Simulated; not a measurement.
# Li2I2O6, r2SCAN: a self-consistent calculation at fixed positions

Program: an electronic-structure code (development build), plane waves with its own PAW datasets. The cell is a known structure type with other elements put in, then strained and with its atoms displaced. It was generated, and needn't be a real material.

## Input

Lengths are in Å, energies in eV and positions fractional. Keys for the starting density, mixing and convergence are left out.

```yaml
crystal:
  lattice:
    - [2.504085, -5.00117, -0.040006]
    - [0.061245, 2.988079, -4.817441]
    - [7.165573, -0.172876, -0.202963]
  atoms:
    - { symbol: Li, position: [0.992832, 0.95751, 0.976168] }
    - { symbol: Li, position: [0.992112, 0.506265, 0.511128] }
    - { symbol: I, position: [0.461506, 0.780368, 0.804909] }
    - { symbol: I, position: [0.434611, 0.239934, 0.278249] }
    - { symbol: O, position: [0.955627, 0.738923, 0.750821] }
    - { symbol: O, position: [0.498984, 0.245859, 0.74796] }
    - { symbol: O, position: [0.960517, 0.211021, 0.782008] }
    - { symbol: O, position: [0.044669, 0.227258, 0.231473] }
    - { symbol: O, position: [0.475756, 0.780472, 0.222805] }
    - { symbol: O, position: [0.99209, 0.763282, 0.17731] }
kpoints:
  mp_grid: { grid: [4, 4, 3], shift: [0.0, 0.0, 0.5] }
magnetization:
  spin_polarized: false
scf:
  occupations: { method: gaussian, width: 0.0954 }
  lower_state_search: "off"
hamiltonian:
  pseudopotentials: { kind: paw }
  xc: r2scan
basis:
  ecutwfc: 500
```

## Result

- Free energy: -18855.6205 eV per cell, -1885.5620 eV per atom (its zero depends on the PAW datasets)
- Energy extrapolated to zero smearing: -18855.5899 eV per cell
- Valence electrons: 76
- k-points at the start of the run: 26
- Spin: not polarised

Electrons near each atom are the smooth valence density's integral over a sphere (radii in Å: Li 1.40, I 1.40, O 0.95). The spheres may overlap, only waves up to 11 Å⁻¹ are summed, and the values aren't ionic charges.

| Atom | Electrons |
|---|---|
| Li 1 | 3.61 |
| Li 2 | 2.72 |
| I 3 | 14.51 |
| I 4 | 14.57 |
| O 5 | 5.29 |
| O 6 | 5.30 |
| O 7 | 5.25 |
| O 8 | 5.28 |
| O 9 | 5.28 |
| O 10 | 5.29 |

Long-wave Fourier components of the smooth valence density, as the integral over the cell of the density times exp(-iG·r), in electrons:

| h k l | d, Å | Re | Im |
|---|---|---|---|
| 0 0 1 | 6.033 | 7.52 | 0.52 |
| 1 0 1 | 4.886 | -6.07 | 0.57 |
| 0 1 0 | 4.795 | 6.61 | 0.56 |
| 1 -1 0 | 4.586 | 1.06 | -1.82 |
| 0 1 1 | 4.474 | -9.00 | 9.24 |
| 1 -1 1 | 4.337 | -10.1 | -3.23 |
| 1 0 0 | 4.179 | -9.17 | -6.99 |
| 1 0 2 | 3.504 | 17.1 | -5.51 |
| 0 1 -1 | 3.297 | 16.8 | 6.88 |
| 1 -1 -1 | 3.213 | 11.5 | 12.3 |
| 0 0 2 | 3.017 | -36.9 | 5.69 |
| 0 1 2 | 2.996 | -1.99 | 5.51 |
| 1 -1 2 | 2.965 | -6.74 | -0.24 |
| 1 1 1 | 2.916 | 13.2 | 1.69 |

This state isn't known to be the ground state.
